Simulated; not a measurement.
# RbHgF3, PBE: a self-consistent calculation at fixed positions

Program: an electronic-structure code (development build), plane waves with its own PAW datasets. The cell matches entry 1527534 of the Crystallography Open Database, at 1.035 times its volume per atom.

## Input

Lengths are in Å, energies in eV and positions fractional. Keys for the starting density, mixing and convergence are left out.

```yaml
crystal:
  lattice:
    - [4.521638, 0.0, 0.0]
    - [0.0, 4.521638, 0.0]
    - [0.0, 0.0, 4.521638]
  atoms:
    - { symbol: Rb, position: [0.0, 0.0, 0.0], spin: 0.2 }
    - { symbol: Hg, position: [0.5, 0.5, 0.5], spin: 0.2 }
    - { symbol: F, position: [0.0, 0.5, 0.5], spin: 0.2 }
    - { symbol: F, position: [0.5, 0.0, 0.5], spin: 0.2 }
    - { symbol: F, position: [0.5, 0.5, 0.0], spin: 0.2 }
kpoints:
  mp_grid: { grid: [4, 4, 4], shift: [0.5, 0.5, 0.5] }
magnetization:
  spin_polarized: true
scf:
  occupations: { method: fermi_dirac, width: 0.0297 }
hamiltonian:
  pseudopotentials: { kind: paw }
  xc: pbe
basis:
  ecutwfc: 420
total_charge: -1.0
```

## Result

- Free energy: -19499.2104 eV per cell, -3899.8421 eV per atom (its zero depends on the PAW datasets)
- Energy extrapolated to zero smearing: -19499.2104 eV per cell
- Valence electrons: 51
- k-points at the start of the run: 4
- Spin: collinear, with every site's spin moment under 0.01 μB

Electrons near each atom are the smooth valence density's integral over a sphere (radii in Å: Rb 1.40, Hg 1.40, F 0.96). The spheres may overlap, only waves up to 11 Å⁻¹ are summed, and the values aren't ionic charges.

| Atom | Electrons |
|---|---|
| Rb 1 | 7.48 |
| Hg 2 | 18.79 |
| F 3 | 6.71 |
| F 4 | 6.71 |
| F 5 | 6.71 |

Long-wave Fourier components of the smooth valence density, as its integral over the cell times exp(-iG·r), in electrons:

| h k l | d, Å | Re | Im |
|---|---|---|---|
| 0 0 1 | 4.522 | -16.4 | 0.00 |
| 0 1 0 | 4.522 | -16.4 | 0.00 |
| 1 0 0 | 4.522 | -16.4 | 0.00 |
| 0 1 1 | 3.197 | 12.0 | 0.00 |
| 0 1 -1 | 3.197 | 12.0 | 0.00 |
| 1 0 1 | 3.197 | 12.0 | 0.00 |
| 1 0 -1 | 3.197 | 12.0 | 0.00 |
| 1 1 0 | 3.197 | 12.0 | 0.00 |
| 1 -1 0 | 3.197 | 12.0 | 0.00 |
| 1 1 1 | 2.611 | 7.54 | 0.00 |
| 1 1 -1 | 2.611 | 7.54 | 0.00 |
| 1 -1 1 | 2.611 | 7.54 | 0.00 |
| 1 -1 -1 | 2.611 | 7.54 | 0.00 |
| 0 0 2 | 2.261 | 25.4 | 0.00 |

This state isn't known to be the ground state.
